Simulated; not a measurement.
# S4In2Tl2, r2SCAN: a self-consistent calculation at fixed positions

Program: an electronic-structure code (development build), plane waves with its own PAW datasets. The cell is a crystal's, with a point defect. It was generated, and needn't be a real material.

## Input

Lengths are in Å, energies in eV and positions fractional. Keys for the starting density, mixing and convergence are left out.

```yaml
crystal:
  lattice:
    - [3.771215, 0.016758, 0.045625]
    - [-1.871095, 3.228247, -0.02129]
    - [0.177258, 0.006827, 14.54822]
  atoms:
    - { symbol: S, position: [0.341911, 0.645472, 0.591915] }
    - { symbol: S, position: [0.656453, 0.321279, 0.092351] }
    - { symbol: S, position: [0.353335, 0.685361, 0.911084] }
    - { symbol: In, position: [0.734601, 0.435597, 0.406905] }
    - { symbol: Tl, position: [0.378534, 0.670327, 0.253696] }
    - { symbol: Tl, position: [0.660641, 0.325333, 0.771021] }
    - { symbol: In, position: [0.968617, 0.997997, 0.006465] }
    - { symbol: S, position: [0.97199, 0.005955, 0.496865] }
kpoints:
  mp_grid: { grid: [6, 6, 2], shift: [0.0, 0.0, 0.0] }
magnetization:
  spin_polarized: false
scf:
  occupations: { method: fermi_dirac, width: 0.071 }
  lower_state_search: "off"
hamiltonian:
  pseudopotentials: { kind: paw }
  xc: r2scan
basis:
  ecutwfc: 500
```

## Result

- Free energy: -37764.5465 eV per cell, -4720.5683 eV per atom (its zero depends on the PAW datasets)
- Energy extrapolated to zero smearing: -37764.5174 eV per cell
- Valence electrons: 76
- k-points at the start of the run: 40
- Spin: not polarised

Electrons near each atom are the smooth valence density's integral over a sphere (radii in Å: S 1.32, In 1.40, Tl 1.40). The spheres may overlap, only waves up to 11 Å⁻¹ are summed, and the values aren't ionic charges.

| Atom | Electrons |
|---|---|
| S 1 | 5.12 |
| S 2 | 5.48 |
| S 3 | 5.46 |
| In 4 | 11.65 |
| Tl 5 | 11.26 |
| Tl 6 | 11.20 |
| In 7 | 11.60 |
| S 8 | 5.43 |

Long-wave Fourier components of the smooth valence density, as the integral over the cell of the density times exp(-iG·r), in electrons:

| h k l | d, Å | Re | Im |
|---|---|---|---|
| 0 0 1 | 14.545 | 2.56 | -4.63 |
| 0 0 2 | 7.272 | 5.26 | 8.54 |
| 0 0 3 | 4.848 | 4.11 | -6.37 |
| 0 0 4 | 3.636 | 14.3 | -2.06 |
| 1 0 0 | 3.271 | -4.68 | 8.99 |
| 1 -1 0 | 3.245 | -1.48 | -2.06 |
| 0 1 0 | 3.236 | -7.79 | -0.92 |
| 1 0 1 | 3.206 | 0.76 | -2.02 |
| 1 -1 1 | 3.181 | 9.82 | 2.64 |
| 1 0 -1 | 3.176 | 6.52 | -3.03 |
| 0 1 1 | 3.160 | 17.1 | 2.91 |
| 0 1 -1 | 3.159 | 3.11 | -2.94 |
| 1 -1 -1 | 3.154 | -0.20 | 5.27 |
| 1 0 2 | 3.007 | 10.1 | 1.88 |

This state isn't known to be the ground state.
